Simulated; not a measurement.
# V4O6, PBE: a self-consistent calculation at fixed positions

Program: an electronic-structure code (development build), plane waves with its own PAW datasets. The cell is strained, with displaced atoms. It was generated, and needn't be a real material.

## Input

Lengths are in Å, energies in eV and positions fractional. Keys for the starting density, mixing and convergence are left out.

```yaml
crystal:
  lattice:
    - [5.32034904, 1.204e-05, 0.03118535]
    - [3.14074038, 4.38634878, 0.05339959]
    - [3.16410763, 1.6606908, 3.97996358]
  atoms:
    - { symbol: V, position: [0.10858788, 0.10085562, 0.09679366], spin: 2.0 }
    - { symbol: V, position: [0.40036755, 0.37859353, 0.41319663], spin: 2.0 }
    - { symbol: V, position: [0.91391629, 0.87943216, 0.90150727], spin: 2.0 }
    - { symbol: V, position: [0.60862159, 0.58225655, 0.6122245], spin: 2.0 }
    - { symbol: O, position: [0.67806006, 0.80445618, 0.25109511] }
    - { symbol: O, position: [0.24782799, 0.6995563, 0.79484043] }
    - { symbol: O, position: [0.82097758, 0.24273695, 0.68461003] }
    - { symbol: O, position: [0.30836929, 0.19798556, 0.74905282] }
    - { symbol: O, position: [0.74887757, 0.29848289, 0.18995147] }
    - { symbol: O, position: [0.19399931, 0.75510111, 0.30875727] }
kpoints:
  mp_grid: { grid: [5, 5, 5], shift: [0.5, 0.5, 0.5] }
magnetization:
  spin_polarized: true
scf:
  occupations: { method: cold, width: 0.0667 }
hamiltonian:
  pseudopotentials: { kind: paw }
  xc: pbe
basis:
  ecutwfc: 420
```

## Result

- Free energy: -15019.4117 eV per cell, -1501.9412 eV per atom (its zero depends on the PAW datasets)
- Energy extrapolated to zero smearing: -15019.4127 eV per cell
- Valence electrons: 88
- k-points at the start of the run: 63
- Spin: collinear
- Total spin moment of the cell: about 0.0 μB

Electrons near each atom are the smooth valence density's integral over a sphere (radii in Å: V 1.40, O 0.95). The spheres may overlap, only waves up to 11 Å⁻¹ are summed, and the values aren't ionic charges. The spin moments are the program's own, from other spheres that don't overlap.

| Atom | Electrons | Spin moment, μB |
|---|---|---|
| V 1 | 18.34 | -0.02 |
| V 2 | 18.19 | -0.02 |
| V 3 | 18.30 | 0.03 |
| V 4 | 18.03 | 0.03 |
| O 5 | 6.60 | 0.00 |
| O 6 | 6.89 | 0.00 |
| O 7 | 6.63 | 0.00 |
| O 8 | 7.13 | 0.00 |
| O 9 | 6.61 | 0.00 |
| O 10 | 6.52 | 0.00 |

Long-wave Fourier components of the smooth valence density, as its integral over the cell times exp(-iG·r), in electrons:

| h k l | d, Å | Re | Im |
|---|---|---|---|
| 1 1 1 | 4.572 | -0.91 | 0.12 |
| 0 1 0 | 4.032 | 0.04 | -1.03 |
| 1 0 0 | 4.007 | 0.42 | -1.03 |
| 0 0 1 | 3.948 | -0.47 | 1.37 |
| 0 1 1 | 3.623 | 19.1 | 0.22 |
| 1 0 1 | 3.562 | 20.2 | 0.19 |
| 1 1 0 | 3.518 | 18.7 | -0.11 |
| 1 2 1 | 2.674 | -33.6 | -3.38 |
| 1 1 2 | 2.643 | -32.1 | 0.17 |
| 2 1 1 | 2.635 | -31.9 | 1.63 |
| 1 -1 0 | 2.449 | 20.0 | -3.44 |
| 1 0 -1 | 2.397 | 19.6 | -0.76 |
| 0 1 -1 | 2.389 | 19.9 | 3.53 |
| 1 2 2 | 2.320 | -1.48 | -0.08 |

This state isn't known to be the ground state.
